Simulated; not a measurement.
# I6HfRb2, PBE: a self-consistent calculation at fixed positions

Program: an electronic-structure code (development build), plane waves with its own PAW datasets. The cell is a known structure type with other elements put in, then strained and with its atoms displaced. It was generated, and needn't be a real material.

## Input

Lengths are in Å, energies in eV and positions fractional. Keys for the starting density, mixing and convergence are left out.

```yaml
crystal:
  lattice:
    - [-0.056008, 5.678632, 5.61719]
    - [5.734339, -0.088576, 5.649758]
    - [5.636976, 5.613838, 0.008787]
  atoms:
    - { symbol: I, position: [0.705227, 0.227433, 0.271827] }
    - { symbol: I, position: [0.264964, 0.767792, 0.187187] }
    - { symbol: I, position: [0.285605, 0.694469, 0.746735] }
    - { symbol: I, position: [0.75999, 0.252223, 0.755843] }
    - { symbol: I, position: [0.197156, 0.276686, 0.75593] }
    - { symbol: I, position: [0.681398, 0.727744, 0.262769] }
    - { symbol: Hf, position: [0.02508, 0.034413, 0.987288] }
    - { symbol: Rb, position: [0.246546, 0.270635, 0.231145] }
    - { symbol: Rb, position: [0.724392, 0.77178, 0.726246] }
kpoints:
  mp_grid: { grid: [3, 3, 3], shift: [0.5, 0.5, 0.5] }
magnetization:
  spin_polarized: false
scf:
  occupations: { method: gaussian, width: 0.018 }
  lower_state_search: "off"
hamiltonian:
  pseudopotentials: { kind: paw }
  xc: pbe
basis:
  ecutwfc: 420
```

## Result

- Free energy: -67341.3776 eV per cell, -7482.3753 eV per atom (its zero depends on the PAW datasets)
- Energy extrapolated to zero smearing: -67341.3776 eV per cell
- Valence electrons: 146
- k-points at the start of the run: 14
- Spin: not polarised

Electrons near each atom are the smooth valence density's integral over a sphere (radii in Å: I 1.40, Hf 1.40, Rb 1.40). The spheres may overlap, only waves up to 11 Å⁻¹ are summed, and the values aren't ionic charges.

| Atom | Electrons |
|---|---|
| I 1 | 15.15 |
| I 2 | 15.23 |
| I 3 | 15.10 |
| I 4 | 15.15 |
| I 5 | 15.34 |
| I 6 | 15.11 |
| Hf 7 | 24.16 |
| Rb 8 | 7.44 |
| Rb 9 | 7.44 |

Long-wave Fourier components of the smooth valence density, as its integral over the cell times exp(-iG·r), in electrons:

| h k l | d, Å | Re | Im |
|---|---|---|---|
| 0 1 0 | 6.639 | 16.8 | -5.58 |
| 1 0 0 | 6.588 | 12.7 | -4.23 |
| 1 1 1 | 6.504 | 24.8 | -7.26 |
| 0 0 1 | 6.490 | 26.4 | 3.08 |
| 0 1 1 | 5.712 | 37.7 | -7.17 |
| 1 0 1 | 5.689 | 37.1 | 0.66 |
| 1 1 0 | 5.629 | 37.0 | -14.2 |
| 1 -1 0 | 4.086 | 6.05 | 18.8 |
| 1 2 1 | 4.024 | 8.56 | -29.1 |
| 0 1 -1 | 4.009 | 5.86 | 3.22 |
| 1 0 -1 | 3.995 | 8.07 | -24.1 |
| 2 1 1 | 3.993 | 8.46 | -15.6 |
| 1 1 2 | 3.978 | 6.97 | -4.62 |
| 0 2 1 | 3.472 | 14.6 | -3.59 |

This state isn't known to be the ground state.
